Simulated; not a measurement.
# VHCuBa, a composed functional: a self-consistent calculation at fixed positions

Program: an electronic-structure code (development build), plane waves with its own PAW datasets. The cell is a known structure type with other elements put in, at an estimated volume. It was generated, and needn't be a real material.

## Input

Lengths are in Å, energies in eV and positions fractional. Keys for the starting density, mixing and convergence are left out.

```yaml
crystal:
  lattice:
    - [4.31653235, 0.0, 0.0]
    - [-2.15826617, 3.73822792, 0.0]
    - [0.0, 0.0, 5.10088632]
  atoms:
    - { symbol: V, position: [0.6667, 0.3333, 0.5877] }
    - { symbol: H, position: [0.6667, 0.3333, 0.9092] }
    - { symbol: Cu, position: [0.3333, 0.6667, 0.4594] }
    - { symbol: Ba, position: [0.0, 0.0, 0.0] }
kpoints:
  mp_grid: { grid: [5, 5, 4], shift: [0.0, 0.0, 0.5] }
magnetization:
  spin_polarized: false
scf:
  occupations: { method: fermi_dirac }
  lower_state_search: "off"
hamiltonian:
  pseudopotentials: { kind: paw }
  xc: { exchange: slater, correlation: lyp }
basis:
  ecutwfc: 420
```

## Result

- Free energy: -15084.4299 eV per cell, -3771.1075 eV per atom (its zero depends on the PAW datasets)
- Energy extrapolated to zero smearing: -15084.3315 eV per cell
- Valence electrons: 43
- k-points at the start of the run: 30
- Spin: not polarised

Electrons near each atom are the smooth valence density's integral over a sphere (radii in Å: V 1.40, H 0.66, Cu 1.40, Ba 1.40). The spheres may overlap, only waves up to 11 Å⁻¹ are summed, and the values aren't ionic charges.

| Atom | Electrons |
|---|---|
| V 1 | 12.06 |
| H 2 | 0.70 |
| Cu 3 | 18.44 |
| Ba 4 | 7.41 |

Long-wave Fourier components of the smooth valence density, as its integral over the cell times exp(-iG·r), in electrons:

| h k l | d, Å | Re | Im |
|---|---|---|---|
| 0 0 1 | 5.101 | -18.6 | 1.89 |
| 1 0 0 | 3.738 | -8.24 | -4.82 |
| 0 1 0 | 3.738 | -8.24 | 4.82 |
| 1 -1 0 | 3.738 | -8.26 | 4.82 |
| 0 1 1 | 3.015 | 21.0 | -7.21 |
| 0 1 -1 | 3.015 | 6.37 | -6.04 |
| 1 0 1 | 3.015 | 6.37 | 6.04 |
| 1 0 -1 | 3.015 | 21.0 | 7.21 |
| 1 -1 1 | 3.015 | 21.0 | -7.21 |
| 1 -1 -1 | 3.015 | 6.38 | -6.03 |
| 0 0 2 | 2.550 | 17.5 | 0.64 |
| 1 1 0 | 2.158 | 20.1 | 0.00 |
| 1 -2 0 | 2.158 | 20.1 | 0.00 |
| 2 -1 0 | 2.158 | 20.1 | 0.00 |

This state isn't known to be the ground state.
